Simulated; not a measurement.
# Ba2Fe4Se6, PBE: a self-consistent calculation at fixed positions

Program: an electronic-structure code (development build), plane waves with its own PAW datasets. The cell is a known structure type with other elements put in, at an estimated volume. It was generated, and needn't be a real material.

## Input

Lengths are in Å, energies in eV and positions fractional. Keys for the starting density, mixing and convergence are left out.

```yaml
crystal:
  lattice:
    - [4.519616, 5.772821, 0.0]
    - [4.519616, -5.772821, 0.0]
    - [0.0, 0.0, -5.439902]
  atoms:
    - { symbol: Ba, position: [0.6859, 0.3141, 0.75] }
    - { symbol: Ba, position: [0.3141, 0.6859, 0.25] }
    - { symbol: Fe, position: [0.8464, 0.8464, 0.0] }
    - { symbol: Fe, position: [0.1536, 0.1536, 0.5] }
    - { symbol: Fe, position: [0.1536, 0.1536, 0.0] }
    - { symbol: Fe, position: [0.8464, 0.8464, 0.5] }
    - { symbol: Se, position: [0.5842, 0.8306, 0.75] }
    - { symbol: Se, position: [0.4158, 0.1694, 0.25] }
    - { symbol: Se, position: [0.8306, 0.5842, 0.25] }
    - { symbol: Se, position: [0.1694, 0.4158, 0.75] }
    - { symbol: Se, position: [0.1147, 0.8853, 0.75] }
    - { symbol: Se, position: [0.8853, 0.1147, 0.25] }
kpoints:
  mp_grid: { grid: [3, 3, 4], shift: [0.5, 0.5, 0.5] }
magnetization:
  spin_polarized: false
scf:
  occupations: { method: fermi_dirac, width: 0.0731 }
  lower_state_search: "off"
hamiltonian:
  pseudopotentials: { kind: paw }
  xc: pbe
basis:
  ecutwfc: 420
```

## Result

- Free energy: -62644.5231 eV per cell, -5220.3769 eV per atom (its zero depends on the PAW datasets)
- Energy extrapolated to zero smearing: -62644.4318 eV per cell
- Valence electrons: 180
- k-points at the start of the run: 8
- Spin: not polarised

Electrons near each atom are the smooth valence density's integral over a sphere (radii in Å: Ba 1.40, Fe 1.40, Se 1.40). The spheres may overlap, only waves up to 11 Å⁻¹ are summed, and the values aren't ionic charges.

| Atom | Electrons |
|---|---|
| Ba 1 | 7.29 |
| Ba 2 | 7.29 |
| Fe 3 | 15.93 |
| Fe 4 | 15.93 |
| Fe 5 | 15.93 |
| Fe 6 | 15.93 |
| Se 7 | 15.13 |
| Se 8 | 15.13 |
| Se 9 | 15.13 |
| Se 10 | 15.13 |
| Se 11 | 15.29 |
| Se 12 | 15.29 |

Long-wave Fourier components of the smooth valence density, as its integral over the cell times exp(-iG·r), in electrons:

| h k l | d, Å | Re | Im |
|---|---|---|---|
| 0 1 0 | 7.117 | 38.8 | 0.00 |
| 1 0 0 | 7.117 | 38.8 | 0.00 |
| 1 -1 0 | 5.773 | 53.0 | 0.00 |
| 1 1 0 | 4.520 | -26.9 | 0.00 |
| 0 1 1 | 4.322 | -16.6 | 0.00 |
| 0 1 -1 | 4.322 | 16.6 | 0.00 |
| 1 0 1 | 4.322 | 16.6 | 0.00 |
| 1 0 -1 | 4.322 | -16.6 | 0.00 |
| 1 -1 1 | 3.959 | -18.3 | 0.00 |
| 1 -1 -1 | 3.959 | 18.3 | 0.00 |
| 0 2 0 | 3.559 | -21.5 | 0.00 |
| 2 0 0 | 3.559 | -21.5 | 0.00 |
| 1 -2 0 | 3.541 | 31.9 | 0.00 |
| 2 -1 0 | 3.541 | 31.9 | 0.00 |

This state isn't known to be the ground state.
